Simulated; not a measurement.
# Al2Rb2Se2, PBE0: a self-consistent calculation at fixed positions

Program: an electronic-structure code (development build), plane waves with its own PAW datasets. The cell is a known structure type with other elements put in, then strained and with its atoms displaced. It was generated, and needn't be a real material.

## Input

Lengths are in Å, energies in eV and positions fractional. Keys for the starting density, mixing and convergence are left out.

```yaml
crystal:
  lattice:
    - [3.57277, 4.249694, -0.153483]
    - [3.344315, -4.063739, 0.098733]
    - [0.054443, 0.204146, -6.880775]
  atoms:
    - { symbol: Al, position: [0.995595, 0.005132, 0.004014] }
    - { symbol: Al, position: [0.009095, 0.004618, 0.50164] }
    - { symbol: Rb, position: [0.372785, 0.640604, 0.75072] }
    - { symbol: Rb, position: [0.632151, 0.369866, 0.253052] }
    - { symbol: Se, position: [0.789115, 0.208443, 0.751759] }
    - { symbol: Se, position: [0.203705, 0.795367, 0.250126] }
kpoints:
  mp_grid: { grid: [2, 2, 2], shift: [0, 0, 0] }
magnetization:
  spin_polarized: false
scf:
  occupations: { method: fermi_dirac, width: 0.0252 }
hamiltonian:
  pseudopotentials: { kind: paw }
  xc: pbe0
basis:
  ecutwfc: 420
```

## Result

The hybrid ran on the mesh above. Its free energy and density were then corrected to a 4×4×3 mesh, by adding the change that a PBE run showed between the two meshes.

- Free energy: -18556.7313 eV per cell, -3092.7886 eV per atom (its zero depends on the PAW datasets)
- Valence electrons: 56
- k-points at the start of the run: 8
- Spin: not polarised

Electrons near each atom are the smooth valence density's integral over a sphere (radii in Å: Al 1.40, Rb 1.40, Se 1.40). The spheres may overlap, only waves up to 11 Å⁻¹ are summed, and the values aren't ionic charges.

| Atom | Electrons |
|---|---|
| Al 1 | 1.87 |
| Al 2 | 1.98 |
| Rb 3 | 7.48 |
| Rb 4 | 7.48 |
| Se 5 | 15.08 |
| Se 6 | 15.10 |

Long-wave Fourier components of the smooth valence density, as its integral over the cell times exp(-iG·r), in electrons:

| h k l | d, Å | Re | Im |
|---|---|---|---|
| 0 0 1 | 6.871 | 0.07 | -0.02 |
| 1 0 0 | 5.454 | 1.76 | 0.25 |
| 0 1 0 | 5.173 | 2.22 | 0.08 |
| 1 0 1 | 4.379 | -16.6 | -0.55 |
| 0 1 -1 | 4.188 | -16.2 | -0.02 |
| 1 0 -1 | 4.172 | 16.7 | 0.90 |
| 1 -1 0 | 4.147 | -21.0 | -0.76 |
| 0 1 1 | 4.080 | 16.4 | -0.08 |
| 1 -1 1 | 3.647 | -22.7 | -0.33 |
| 1 -1 -1 | 3.461 | 21.9 | 0.88 |
| 1 1 0 | 3.454 | 35.1 | -0.30 |
| 0 0 2 | 3.436 | -32.3 | 0.43 |
| 1 1 1 | 3.103 | 0.24 | 0.03 |
| 1 1 -1 | 3.070 | -0.19 | 0.09 |

This state isn't known to be the ground state.
